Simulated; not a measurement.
# O4Ir2, PBEsol with spin-orbit coupling: a self-consistent calculation at fixed positions

Program: an electronic-structure code (development build), plane waves with its own PAW datasets. The cell is a known structure type with other elements put in, at an estimated volume. It was generated, and needn't be a real material.

## Input

Lengths are in Å, energies in eV and positions fractional. Keys for the starting density, mixing and convergence are left out.

```yaml
crystal:
  lattice:
    - [4.484019, 0.0, 0.0]
    - [0.0, 4.484019, 0.0]
    - [0.0, 0.0, 3.086571]
  atoms:
    - { symbol: O, position: [0.307, 0.307, 0.0] }
    - { symbol: O, position: [0.193, 0.807, 0.5] }
    - { symbol: O, position: [0.693, 0.693, 0.0] }
    - { symbol: O, position: [0.807, 0.193, 0.5] }
    - { symbol: Ir, position: [0.0, 0.0, 0.0], spin: 1, spin_axis: [0.0, 0.0, 1.0] }
    - { symbol: Ir, position: [0.5, 0.5, 0.5], spin: 1, spin_axis: [0.0, 0.0, 1.0] }
kpoints:
  mp_grid: { grid: [4, 4, 6], shift: [0.5, 0.5, 0.0] }
magnetization:
  noncollinear: true
  spin_orbit: true
scf:
  occupations: { method: gaussian, width: 0.0799 }
hamiltonian:
  pseudopotentials: { kind: paw_fr }
  xc: pbesol
basis:
  ecutwfc: 420
```

## Result

- Free energy: -25899.1474 eV per cell, -4316.5246 eV per atom (its zero depends on the PAW datasets)
- Energy extrapolated to zero smearing: -25899.1428 eV per cell
- Valence electrons: 58
- k-points at the start of the run: 12
- Spin: spinor wavefunctions, with every site's spin moment under 0.01 μB

Electrons near each atom are the smooth valence density's integral over a sphere (radii in Å: O 0.95, Ir 1.40). The spheres may overlap, only waves up to 11 Å⁻¹ are summed, and the values aren't ionic charges.

| Atom | Electrons |
|---|---|
| O 1 | 5.80 |
| O 2 | 5.80 |
| O 3 | 5.80 |
| O 4 | 5.80 |
| Ir 5 | 16.77 |
| Ir 6 | 16.77 |

Long-wave Fourier components of the smooth valence density, as its integral over the cell times exp(-iG·r), in electrons:

| h k l | d, Å | Re | Im |
|---|---|---|---|
| 1 1 0 | 3.171 | 22.7 | 0.00 |
| 1 -1 0 | 3.171 | 22.7 | 0.00 |
| 0 1 1 | 2.542 | 10.9 | 0.00 |
| 0 1 -1 | 2.542 | 10.9 | 0.00 |
| 1 0 1 | 2.542 | 10.9 | 0.00 |
| 1 0 -1 | 2.542 | 10.9 | 0.00 |
| 0 2 0 | 2.242 | 3.53 | 0.00 |
| 2 0 0 | 2.242 | 3.53 | 0.00 |
| 1 1 1 | 2.212 | -11.8 | 0.00 |
| 1 1 -1 | 2.212 | -11.8 | 0.00 |
| 1 -1 1 | 2.212 | 11.8 | 0.00 |
| 1 -1 -1 | 2.212 | 11.8 | 0.00 |
| 1 2 0 | 2.005 | 7.42 | 0.00 |
| 1 -2 0 | 2.005 | -7.42 | 0.00 |

This state isn't known to be the ground state.
